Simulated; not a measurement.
# Ni2Ti2O6, a composed functional: a self-consistent calculation at fixed positions

Program: an electronic-structure code (development build), plane waves with its own PAW datasets. The cell is disordered. It was generated, and needn't be a real material.

## Input

Lengths are in Å, energies in eV and positions fractional. Keys for the starting density, mixing and convergence are left out.

```yaml
crystal:
  lattice:
    - [6.591241, -0.030822, -0.855731]
    - [0.245181, 3.168276, 0.863275]
    - [-0.305558, -0.363144, 5.249909]
  atoms:
    - { symbol: Ni, position: [0.701696, 0.985024, 0.679795] }
    - { symbol: Ni, position: [0.894022, 0.376884, 0.99872] }
    - { symbol: Ti, position: [0.447254, 0.854327, 0.239224] }
    - { symbol: Ti, position: [0.313074, 0.264729, 0.67351] }
    - { symbol: O, position: [0.192111, 0.379921, 0.215636] }
    - { symbol: O, position: [0.576149, 0.537263, 0.935001] }
    - { symbol: O, position: [0.777291, 0.428625, 0.340732] }
    - { symbol: O, position: [0.014389, 0.881793, 0.426363] }
    - { symbol: O, position: [0.08376, 0.747239, 0.776732] }
    - { symbol: O, position: [0.961628, 0.289094, 0.625736] }
kpoints:
  mp_grid: { grid: [3, 6, 4], shift: [0.5, 0.0, 0.5] }
magnetization:
  spin_polarized: false
scf:
  occupations: { method: fermi_dirac }
  lower_state_search: "off"
hamiltonian:
  pseudopotentials: { kind: paw }
  xc: { exchange: r2scan, correlation: pbesol }
basis:
  ecutwfc: 500
```

## Result

- Free energy: -20117.7611 eV per cell, -2011.7761 eV per atom (its zero depends on the PAW datasets)
- Energy extrapolated to zero smearing: -20117.6127 eV per cell
- Valence electrons: 96
- k-points at the start of the run: 36
- Spin: not polarised

Electrons near each atom are the smooth valence density's integral over a sphere (radii in Å: Ni 1.38, Ti 1.40, O 0.95). The spheres may overlap, only waves up to 11 Å⁻¹ are summed, and the values aren't ionic charges.

| Atom | Electrons |
|---|---|
| Ni 1 | 17.53 |
| Ni 2 | 17.50 |
| Ti 3 | 10.47 |
| Ti 4 | 10.53 |
| O 5 | 5.55 |
| O 6 | 5.58 |
| O 7 | 5.47 |
| O 8 | 5.38 |
| O 9 | 5.51 |
| O 10 | 5.50 |

Long-wave Fourier components of the smooth valence density, as the integral over the cell of the density times exp(-iG·r), in electrons:

| h k l | d, Å | Re | Im |
|---|---|---|---|
| 1 0 0 | 6.514 | 8.08 | 14.2 |
| 0 0 1 | 5.074 | 0.89 | 12.5 |
| 1 0 -1 | 4.448 | 12.7 | 1.99 |
| 1 0 1 | 3.670 | -5.19 | 6.17 |
| 2 0 0 | 3.257 | -1.95 | 7.62 |
| 0 1 0 | 3.224 | -1.96 | -10.7 |
| 2 0 -1 | 3.023 | -0.27 | 17.9 |
| 0 1 1 | 3.008 | -13.6 | 5.74 |
| 1 1 0 | 2.978 | -9.50 | -7.25 |
| 1 -1 0 | 2.808 | -12.9 | 12.5 |
| 1 -1 -1 | 2.782 | -6.14 | -7.65 |
| 1 1 1 | 2.683 | -17.5 | -21.5 |
| 1 0 -2 | 2.538 | 14.8 | 6.06 |
| 0 0 2 | 2.537 | -8.98 | -9.88 |

This state isn't known to be the ground state. Spin polarisation was switched off, and a magnetic state may lie much lower.
